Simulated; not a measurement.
# Y2K2S4, r2SCAN: a self-consistent calculation at fixed positions

Program: an electronic-structure code (development build), plane waves with its own PAW datasets. The cell is strained, with displaced atoms. It was generated, and needn't be a real material.

## Input

Lengths are in Å, energies in eV and positions fractional. Keys for the starting density, mixing and convergence are left out.

```yaml
crystal:
  lattice:
    - [5.769544, 3.447491, 0.195043]
    - [-1.908839, 3.42265, 0.053549]
    - [2.051508, 1.335413, 7.558508]
  atoms:
    - { symbol: "Y", position: [0.004205, 0.486188, 0.500573] }
    - { symbol: "Y", position: [0.480493, 0.982382, 0.514569] }
    - { symbol: K, position: [0.013752, 0.034429, 0.004717] }
    - { symbol: K, position: [0.500068, 0.514154, 0.010673] }
    - { symbol: S, position: [0.262919, 0.521999, 0.698813] }
    - { symbol: S, position: [0.762322, 0.941917, 0.707564] }
    - { symbol: S, position: [0.202108, 0.944766, 0.324159] }
    - { symbol: S, position: [0.686142, 0.490326, 0.325821] }
kpoints:
  mp_grid: { grid: [3, 5, 3], shift: [0.5, 0.0, 0.0] }
magnetization:
  spin_polarized: false
scf:
  occupations: { method: gaussian, width: 0.018 }
  lower_state_search: "off"
hamiltonian:
  pseudopotentials: { kind: paw }
  xc: r2scan
basis:
  ecutwfc: 500
```

## Result

- Free energy: -14443.7048 eV per cell, -1805.4631 eV per atom (its zero depends on the PAW datasets)
- Energy extrapolated to zero smearing: -14443.7048 eV per cell
- Valence electrons: 64
- k-points at the start of the run: 23
- Spin: not polarised

Electrons near each atom are the smooth valence density's integral over a sphere (radii in Å: Y 1.40, K 1.40, S 1.32). The spheres may overlap, only waves up to 11 Å⁻¹ are summed, and the values aren't ionic charges.

| Atom | Electrons |
|---|---|
| Y 1 | 8.99 |
| Y 2 | 9.00 |
| K 3 | 7.84 |
| K 4 | 7.86 |
| S 5 | 5.54 |
| S 6 | 5.44 |
| S 7 | 5.57 |
| S 8 | 5.49 |

Long-wave Fourier components of the smooth valence density, as the integral over the cell of the density times exp(-iG·r), in electrons:

| h k l | d, Å | Re | Im |
|---|---|---|---|
| 0 0 1 | 7.483 | -11.0 | 0.88 |
| 1 0 0 | 6.333 | -0.49 | -2.06 |
| 1 0 1 | 5.906 | -0.04 | 0.88 |
| 1 0 -1 | 4.192 | 0.26 | 0.80 |
| 0 1 0 | 3.916 | -0.59 | 2.45 |
| 1 0 2 | 3.831 | -0.11 | -0.26 |
| 0 0 2 | 3.741 | 14.1 | -0.48 |
| 0 1 1 | 3.506 | -0.55 | -1.05 |
| 0 1 -1 | 3.434 | 1.10 | -2.51 |
| 1 1 0 | 3.361 | 2.52 | -3.06 |
| 2 0 1 | 3.346 | -1.30 | -2.18 |
| 1 1 1 | 3.324 | 9.96 | -4.08 |
| 1 -1 0 | 3.301 | 1.50 | 1.65 |
| 1 -1 1 | 3.207 | 10.5 | 0.85 |

This state isn't known to be the ground state.
